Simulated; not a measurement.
# CdCrF6, r2SCAN +U: a self-consistent calculation at fixed positions

Program: an electronic-structure code (development build), plane waves with its own PAW datasets. The cell is strained, with displaced atoms. It was generated, and needn't be a real material.

## Input

Lengths are in Å, energies in eV and positions fractional. Keys for the starting density, mixing and convergence are left out.

```yaml
crystal:
  lattice:
    - [2.510574, 4.348378, -0.002004]
    - [-2.513018, 4.349789, -0.00478]
    - [0.003348, -2.902964, 4.582794]
  atoms:
    - { symbol: Cd, position: [0.466178, 0.507426, 0.512821] }
    - { symbol: Cr, position: [0.041206, 0.023456, 0.010224] }
    - { symbol: F, position: [0.188451, 0.596041, 0.728708] }
    - { symbol: F, position: [0.898733, 0.242671, 0.762706] }
    - { symbol: F, position: [0.656426, 0.910293, 0.759998] }
    - { symbol: F, position: [0.76623, 0.387575, 0.217548] }
    - { symbol: F, position: [0.03586, 0.769619, 0.202154] }
    - { symbol: F, position: [0.383476, 0.064628, 0.206317] }
kpoints:
  mp_grid: { grid: [4, 4, 4], shift: [0.0, 0.5, 0.0] }
magnetization:
  spin_polarized: true
scf:
  occupations: { method: fermi_dirac, width: 0.037 }
hamiltonian:
  pseudopotentials: { kind: paw }
  xc: r2scan
  hubbard:
    projectors: all-electron-ortho-atomic
    sites: [{ species: Cr, l: d, u_eff: 3.72 }]
basis:
  ecutwfc: 500
```

## Result

- Free energy: -16508.6400 eV per cell, -2063.5800 eV per atom (its zero depends on the PAW datasets)
- Energy extrapolated to zero smearing: -16508.6400 eV per cell
- Valence electrons: 76
- k-points at the start of the run: 32
- Spin: collinear
- Total spin moment of the cell: about 2.0 μB

Electrons near each atom are the smooth valence density's integral over a sphere (radii in Å: Cd 1.40, Cr 1.40, F 0.96). The spheres may overlap, only waves up to 11 Å⁻¹ are summed, and the values aren't ionic charges. The spin moments are the program's own, from other spheres that don't overlap.

| Atom | Electrons | Spin moment, μB |
|---|---|---|
| Cd 1 | 18.79 | -0.01 |
| Cr 2 | 15.13 | 1.52 |
| F 3 | 6.77 | 0.01 |
| F 4 | 6.77 | -0.02 |
| F 5 | 6.73 | -0.03 |
| F 6 | 6.73 | 0.02 |
| F 7 | 6.70 | -0.04 |
| F 8 | 6.87 | 0.00 |

Eigenvalues of the Hubbard occupation matrices (spin up; spin down):

- Cr 2 3d: 0.27 0.30 0.38 0.96 0.97; 0.10 0.14 0.17 0.26 0.28

Long-wave Fourier components of the smooth valence density, as its integral over the cell times exp(-iG·r), in electrons:

| h k l | d, Å | Re | Im |
|---|---|---|---|
| 0 0 1 | 4.580 | -0.31 | 1.26 |
| 1 1 -1 | 4.148 | -0.60 | -7.88 |
| 1 0 0 | 4.147 | 0.89 | -2.20 |
| 0 1 0 | 4.146 | -3.17 | -0.41 |
| 0 1 -1 | 3.679 | 27.8 | 0.26 |
| 1 0 -1 | 3.675 | 26.9 | 1.76 |
| 1 1 0 | 3.672 | 23.4 | 1.02 |
| 1 1 -2 | 2.698 | 18.5 | -0.02 |
| 1 0 1 | 2.696 | 18.9 | 1.39 |
| 0 1 1 | 2.694 | 21.2 | -4.63 |
| 1 -1 0 | 2.512 | 6.36 | 1.12 |
| 1 2 -1 | 2.512 | 3.98 | -1.72 |
| 2 1 -1 | 2.510 | 3.72 | 1.76 |
| 0 1 -2 | 2.325 | -6.31 | -1.65 |

This state isn't known to be the ground state.
